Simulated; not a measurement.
# Cd2Se4O10, a composed functional: a self-consistent calculation at fixed positions

Program: an electronic-structure code (development build), plane waves with its own PAW datasets. The cell is a known structure type with other elements put in, at an estimated volume, with no exact symmetry. It was generated, and needn't be a real material.

## Input

Lengths are in Å, energies in eV and positions fractional. Keys for the starting density, mixing and convergence are left out.

```yaml
crystal:
  lattice:
    - [3.84164666, 5.74604569, -0.18351761]
    - [4.36698786, -6.11845774, -0.38419278]
    - [3.39251276, -0.23007622, -5.79510192]
  atoms:
    - { symbol: Cd, position: [0.61171, 0.437732, 0.745688] }
    - { symbol: Cd, position: [0.408262, 0.596028, 0.25268] }
    - { symbol: Se, position: [0.291172, 0.004782, 0.399065] }
    - { symbol: Se, position: [0.996374, 0.722741, 0.097546] }
    - { symbol: Se, position: [0.720243, 0.987863, 0.610885] }
    - { symbol: Se, position: [0.017221, 0.300746, 0.861295] }
    - { symbol: O, position: [0.476317, 0.926685, 0.257592] }
    - { symbol: O, position: [0.076559, 0.529856, 0.23128] }
    - { symbol: O, position: [0.525737, 0.104695, 0.711021] }
    - { symbol: O, position: [0.923745, 0.484076, 0.749539] }
    - { symbol: O, position: [0.433401, 0.295092, 0.182953] }
    - { symbol: O, position: [0.745113, 0.602384, 0.312989] }
    - { symbol: O, position: [0.599561, 0.720853, 0.839946] }
    - { symbol: O, position: [0.255394, 0.394319, 0.675735] }
    - { symbol: O, position: [0.063399, 0.897159, 0.260921] }
    - { symbol: O, position: [0.898654, 0.079607, 0.74864] }
kpoints:
  mp_grid: { grid: [3, 3, 3], shift: [0.5, 0.0, 0.0] }
magnetization:
  spin_polarized: false
scf:
  occupations: { method: methfessel_paxton, width: 0.0387 }
  lower_state_search: "off"
hamiltonian:
  pseudopotentials: { kind: paw }
  xc: { exchange: rpbe, correlation: pbe }
basis:
  ecutwfc: 420
```

## Result

- Free energy: -44103.3153 eV per cell, -2756.4572 eV per atom (its zero depends on the PAW datasets)
- Energy extrapolated to zero smearing: -44103.3153 eV per cell
- Valence electrons: 164
- k-points at the start of the run: 14
- Spin: not polarised

Electrons near each atom are the smooth valence density's integral over a sphere (radii in Å: Cd 1.40, Se 1.40, O 0.95). The spheres may overlap, only waves up to 11 Å⁻¹ are summed, and the values aren't ionic charges.

| Atom | Electrons |
|---|---|
| Cd 1 | 18.52 |
| Cd 2 | 18.49 |
| Se 3 | 15.49 |
| Se 4 | 16.39 |
| Se 5 | 15.74 |
| Se 6 | 16.95 |
| O 7 | 5.62 |
| O 8 | 5.66 |
| O 9 | 5.50 |
| O 10 | 5.72 |
| O 11 | 5.60 |
| O 12 | 5.87 |
| O 13 | 5.69 |
| O 14 | 6.07 |
| O 15 | 5.53 |
| O 16 | 5.64 |

Long-wave Fourier components of the smooth valence density, as its integral over the cell times exp(-iG·r), in electrons:

| h k l | d, Å | Re | Im |
|---|---|---|---|
| 0 1 0 | 6.049 | -13.3 | 4.69 |
| 1 -1 0 | 5.913 | 4.03 | -1.02 |
| 0 1 1 | 5.845 | 18.2 | 1.28 |
| 1 0 0 | 5.738 | -8.02 | 3.06 |
| 0 0 1 | 5.546 | -3.08 | 2.48 |
| 1 0 1 | 5.439 | -20.0 | 4.89 |
| 1 -1 -1 | 4.095 | 19.4 | -2.06 |
| 1 1 1 | 4.094 | 6.95 | -1.84 |
| 1 -1 1 | 3.997 | -17.1 | 0.64 |
| 0 2 1 | 3.520 | -61.9 | 5.03 |
| 1 -2 0 | 3.503 | -22.7 | -1.75 |
| 1 -2 -1 | 3.493 | 25.3 | 2.95 |
| 1 1 0 | 3.394 | 1.37 | -0.61 |
| 0 1 -1 | 3.326 | -56.5 | 5.28 |

This state isn't known to be the ground state.
